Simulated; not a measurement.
# AlCsBr3, PBE: a self-consistent calculation at fixed positions

Program: an electronic-structure code (development build), plane waves with its own PAW datasets. The cell is a known structure type with other elements put in, then strained and with its atoms displaced. It was generated, and needn't be a real material.

## Input

Lengths are in Å, energies in eV and positions fractional. Keys for the starting density, mixing and convergence are left out.

```yaml
crystal:
  lattice:
    - [5.344701, -0.027225, -0.076467]
    - [-0.027225, 5.380005, 0.040014]
    - [-0.076467, 0.040014, 5.403187]
  atoms:
    - { symbol: Al, position: [0.476915, 0.508891, 0.518968] }
    - { symbol: Cs, position: [0.973281, 0.00528, 0.997521] }
    - { symbol: Br, position: [0.97485, 0.525511, 0.512794] }
    - { symbol: Br, position: [0.478301, 0.99058, 0.492107] }
    - { symbol: Br, position: [0.500257, 0.479936, 0.014063] }
kpoints:
  mp_grid: { grid: [4, 4, 4], shift: [0.0, 0.0, 0.0] }
magnetization:
  spin_polarized: false
scf:
  occupations: { method: fermi_dirac, width: 0.0261 }
  lower_state_search: "off"
hamiltonian:
  pseudopotentials: { kind: paw }
  xc: pbe
basis:
  ecutwfc: 420
```

## Result

- Free energy: -14563.7544 eV per cell, -2912.7509 eV per atom (its zero depends on the PAW datasets)
- Energy extrapolated to zero smearing: -14563.7523 eV per cell
- Valence electrons: 33
- k-points at the start of the run: 36
- Spin: not polarised

Electrons near each atom are the smooth valence density's integral over a sphere (radii in Å: Al 1.40, Cs 1.40, Br 1.40). The spheres may overlap, only waves up to 11 Å⁻¹ are summed, and the values aren't ionic charges.

| Atom | Electrons |
|---|---|
| Al 1 | 1.84 |
| Cs 2 | 6.69 |
| Br 3 | 6.11 |
| Br 4 | 6.11 |
| Br 5 | 6.10 |

Long-wave Fourier components of the smooth valence density, as its integral over the cell times exp(-iG·r), in electrons:

| h k l | d, Å | Re | Im |
|---|---|---|---|
| 0 0 1 | 5.401 | -0.89 | -0.01 |
| 0 1 0 | 5.379 | -0.81 | 0.39 |
| 1 0 0 | 5.343 | -0.99 | 0.91 |
| 1 0 -1 | 3.853 | 1.28 | -0.05 |
| 0 1 1 | 3.840 | 1.13 | -1.83 |
| 1 -1 0 | 3.810 | 1.29 | -1.04 |
| 0 1 -1 | 3.784 | 1.26 | -1.38 |
| 1 1 0 | 3.772 | 1.19 | 0.39 |
| 1 0 1 | 3.746 | 1.05 | 1.59 |
| 1 -1 -1 | 3.159 | 11.9 | 1.62 |
| 1 1 -1 | 3.107 | 11.7 | 1.62 |
| 1 1 1 | 3.079 | 11.5 | 1.09 |
| 1 -1 1 | 3.069 | 11.4 | 1.07 |
| 0 0 2 | 2.701 | 9.37 | -0.53 |

This state isn't known to be the ground state.
